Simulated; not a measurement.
# Zr6Al2Mn, r2SCAN: a self-consistent calculation at fixed positions

Program: an electronic-structure code (development build), plane waves with its own PAW datasets. The cell is a known structure type with other elements put in, then strained and with its atoms displaced. It was generated, and needn't be a real material.

## Input

Lengths are in Å, energies in eV and positions fractional. Keys for the starting density, mixing and convergence are left out.

```yaml
crystal:
  lattice:
    - [8.015135, 0.119751, 0.080144]
    - [-3.90386, 6.608905, 0.010089]
    - [0.034, 0.024573, 3.469738]
  atoms:
    - { symbol: Zr, position: [0.269236, 0.008671, 0.485118] }
    - { symbol: Zr, position: [0.733976, 0.745068, 0.488967] }
    - { symbol: Zr, position: [0.948304, 0.218624, 0.563008] }
    - { symbol: Al, position: [0.315803, 0.669506, 0.623318] }
    - { symbol: Al, position: [0.639827, 0.325418, 0.547999] }
    - { symbol: Mn, position: [0.014258, 0.003173, 0.0072] }
    - { symbol: Zr, position: [0.625634, 0.034315, 0.055308] }
    - { symbol: Zr, position: [0.372208, 0.428152, 0.970097] }
    - { symbol: Zr, position: [0.010158, 0.612429, 0.981273] }
kpoints:
  mp_grid: { grid: [3, 3, 5], shift: [0.0, 0.0, 0.5] }
magnetization:
  spin_polarized: false
scf:
  occupations: { method: fermi_dirac }
  lower_state_search: "off"
hamiltonian:
  pseudopotentials: { kind: paw }
  xc: r2scan
basis:
  ecutwfc: 500
```

## Result

- Free energy: -30154.5829 eV per cell, -3350.5092 eV per atom (its zero depends on the PAW datasets)
- Energy extrapolated to zero smearing: -30154.4264 eV per cell
- Valence electrons: 93
- k-points at the start of the run: 23
- Spin: not polarised

Electrons near each atom are the smooth valence density's integral over a sphere (radii in Å: Zr 1.40, Al 1.40, Mn 1.40). The spheres may overlap, only waves up to 11 Å⁻¹ are summed, and the values aren't ionic charges.

| Atom | Electrons |
|---|---|
| Zr 1 | 10.07 |
| Zr 2 | 10.01 |
| Zr 3 | 10.21 |
| Al 4 | 2.42 |
| Al 5 | 2.24 |
| Mn 6 | 14.78 |
| Zr 7 | 10.12 |
| Zr 8 | 10.00 |
| Zr 9 | 9.96 |

Long-wave Fourier components of the smooth valence density, as its integral over the cell times exp(-iG·r), in electrons:

| h k l | d, Å | Re | Im |
|---|---|---|---|
| 1 0 0 | 6.960 | 14.9 | 0.98 |
| 1 -1 0 | 6.777 | 12.6 | 2.39 |
| 0 1 0 | 6.666 | 16.7 | -0.68 |
| 2 -1 0 | 4.006 | -6.18 | -4.17 |
| 1 1 0 | 3.937 | 2.05 | 3.05 |
| 1 -2 0 | 3.837 | -6.14 | -4.18 |
| 2 0 0 | 3.480 | 8.93 | 1.29 |
| 0 0 1 | 3.469 | 9.79 | 1.83 |
| 2 -2 0 | 3.388 | 13.5 | 3.03 |
| 0 2 0 | 3.333 | 15.2 | -8.35 |
| 1 0 1 | 3.135 | 6.79 | -0.54 |
| 1 -1 1 | 3.100 | 0.21 | 1.78 |
| 0 1 1 | 3.095 | 1.76 | -4.71 |
| 1 -1 -1 | 3.076 | 4.15 | 0.34 |

This state isn't known to be the ground state.
